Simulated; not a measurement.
# Te6Cl2Ag2Bi4, a composed functional: a self-consistent calculation at fixed positions

Program: an electronic-structure code (development build), plane waves with its own PAW datasets. The cell is a known structure type with other elements put in, then strained and with its atoms displaced. It was generated, and needn't be a real material.

## Input

Lengths are in Å, energies in eV and positions fractional. Keys for the starting density, mixing and convergence are left out.

```yaml
crystal:
  lattice:
    - [8.179494, -0.037622, -0.051266]
    - [-0.019376, 4.242987, -0.017439]
    - [-2.865578, -0.032985, 11.361628]
  atoms:
    - { symbol: Te, position: [0.046889, 0.275547, 0.176112] }
    - { symbol: Te, position: [0.949053, 0.730639, 0.86117] }
    - { symbol: Te, position: [0.208046, 0.249724, 0.656388] }
    - { symbol: Te, position: [0.791993, 0.724638, 0.335955] }
    - { symbol: Cl, position: [0.612819, 0.229687, 0.908045] }
    - { symbol: Cl, position: [0.384493, 0.720633, 0.104762] }
    - { symbol: Ag, position: [0.052026, 0.269891, 0.403342] }
    - { symbol: Ag, position: [0.957957, 0.764025, 0.568637] }
    - { symbol: Te, position: [0.676982, 0.239943, 0.56943] }
    - { symbol: Te, position: [0.311833, 0.706935, 0.41857] }
    - { symbol: Bi, position: [0.507236, 0.196876, 0.334562] }
    - { symbol: Bi, position: [0.462405, 0.717835, 0.658018] }
    - { symbol: Bi, position: [0.181391, 0.266654, 0.943747] }
    - { symbol: Bi, position: [0.822648, 0.712122, 0.088683] }
kpoints:
  mp_grid: { grid: [3, 4, 2], shift: [0.0, 0.5, 0.5] }
magnetization:
  spin_polarized: false
scf:
  occupations: { method: gaussian, width: 0.0356 }
  lower_state_search: "off"
hamiltonian:
  pseudopotentials: { kind: paw }
  xc: { exchange: { rpbe: 0.89, slater: 0.11 }, correlation: vwn5 }
basis:
  ecutwfc: 420
```

## Result

- Free energy: -109458.2315 eV per cell, -7818.4451 eV per atom (its zero depends on the PAW datasets)
- Energy extrapolated to zero smearing: -109458.2315 eV per cell
- Valence electrons: 208
- k-points at the start of the run: 12
- Spin: not polarised

Electrons near each atom are the smooth valence density's integral over a sphere (radii in Å: Te 1.40, Cl 1.28, Ag 1.40, Bi 1.40). The spheres may overlap, only waves up to 11 Å⁻¹ are summed, and the values aren't ionic charges.

| Atom | Electrons |
|---|---|
| Te 1 | 14.32 |
| Te 2 | 14.22 |
| Te 3 | 14.23 |
| Te 4 | 14.25 |
| Cl 5 | 6.20 |
| Cl 6 | 6.24 |
| Ag 7 | 18.14 |
| Ag 8 | 18.02 |
| Te 9 | 14.23 |
| Te 10 | 14.30 |
| Bi 11 | 12.82 |
| Bi 12 | 12.82 |
| Bi 13 | 12.74 |
| Bi 14 | 12.81 |

Long-wave Fourier components of the smooth valence density, as its integral over the cell times exp(-iG·r), in electrons:

| h k l | d, Å | Re | Im |
|---|---|---|---|
| 0 0 1 | 11.343 | -37.3 | -9.52 |
| 1 0 0 | 7.918 | 32.8 | -3.82 |
| 1 0 -1 | 7.425 | 0.52 | 6.96 |
| 1 0 1 | 5.842 | 14.3 | -2.24 |
| 0 0 2 | 5.672 | 18.1 | 2.34 |
| 1 0 -2 | 5.280 | 6.40 | -3.14 |
| 0 1 0 | 4.243 | -10.7 | -0.37 |
| 1 0 2 | 4.145 | 12.8 | 4.03 |
| 2 0 -1 | 4.069 | -13.4 | 2.66 |
| 0 1 -1 | 3.985 | 3.96 | -2.52 |
| 0 1 1 | 3.963 | -8.23 | 3.18 |
| 2 0 0 | 3.959 | 15.9 | 1.82 |
| 1 0 -3 | 3.803 | -12.5 | -15.2 |
| 0 0 3 | 3.781 | 18.3 | 9.26 |

This state isn't known to be the ground state.
